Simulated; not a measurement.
# Se4Ag2In2, r2SCAN: a self-consistent calculation at fixed positions

Program: an electronic-structure code (development build), plane waves with its own PAW datasets. The cell is a known structure type with other elements put in, at an estimated volume. It was generated, and needn't be a real material.

## Input

Lengths are in Å, energies in eV and positions fractional. Keys for the starting density, mixing and convergence are left out.

```yaml
crystal:
  lattice:
    - [3.8831, 0.0, 0.0]
    - [-1.94155, 3.362866, 0.0]
    - [0.0, 0.0, 15.086301]
  atoms:
    - { symbol: Se, position: [0.3333, 0.6667, 0.595] }
    - { symbol: Se, position: [0.6666, 0.3333, 0.095] }
    - { symbol: Se, position: [0.3333, 0.6667, 0.905] }
    - { symbol: Se, position: [0.6667, 0.3334, 0.405] }
    - { symbol: Ag, position: [0.3333, 0.6667, 0.25] }
    - { symbol: Ag, position: [0.6666, 0.3333, 0.75] }
    - { symbol: In, position: [0.0, 0.0, 0.0] }
    - { symbol: In, position: [0.0, 0.0, 0.5] }
kpoints:
  mp_grid: { grid: [5, 5, 2], shift: [0.0, 0.0, 0.0] }
magnetization:
  spin_polarized: false
scf:
  occupations: { method: gaussian, width: 0.1217 }
  lower_state_search: "off"
hamiltonian:
  pseudopotentials: { kind: paw }
  xc: r2scan
basis:
  ecutwfc: 500
```

## Result

- Free energy: -48346.1171 eV per cell, -6043.2646 eV per atom (its zero depends on the PAW datasets)
- Energy extrapolated to zero smearing: -48346.1161 eV per cell
- Valence electrons: 128
- k-points at the start of the run: 26
- Spin: not polarised

Electrons near each atom are the smooth valence density's integral over a sphere (radii in Å: Se 1.40, Ag 1.40, In 1.40). The spheres may overlap, only waves up to 11 Å⁻¹ are summed, and the values aren't ionic charges.

| Atom | Electrons |
|---|---|
| Se 1 | 15.13 |
| Se 2 | 15.13 |
| Se 3 | 15.13 |
| Se 4 | 15.13 |
| Ag 5 | 17.72 |
| Ag 6 | 17.72 |
| In 7 | 11.52 |
| In 8 | 11.52 |

Long-wave Fourier components of the smooth valence density, as the integral over the cell of the density times exp(-iG·r), in electrons:

| h k l | d, Å | Re | Im |
|---|---|---|---|
| 0 0 2 | 7.543 | 10.1 | 0.00 |
| 0 0 4 | 3.772 | 10.5 | 0.00 |
| 0 1 0 | 3.363 | -20.6 | 0.00 |
| 1 0 0 | 3.363 | -20.6 | -0.01 |
| 1 -1 0 | 3.363 | -20.6 | -0.01 |
| 0 1 1 | 3.282 | 0.75 | 0.00 |
| 0 1 -1 | 3.282 | -0.74 | -0.01 |
| 1 0 1 | 3.282 | -0.75 | -0.01 |
| 1 0 -1 | 3.282 | 0.74 | 0.00 |
| 1 -1 1 | 3.282 | 0.75 | 0.00 |
| 1 -1 -1 | 3.282 | -0.75 | 0.00 |
| 0 1 2 | 3.071 | 20.1 | 0.00 |
| 0 1 -2 | 3.071 | 20.1 | 0.01 |
| 1 0 2 | 3.071 | 20.1 | 0.01 |

This state isn't known to be the ground state.
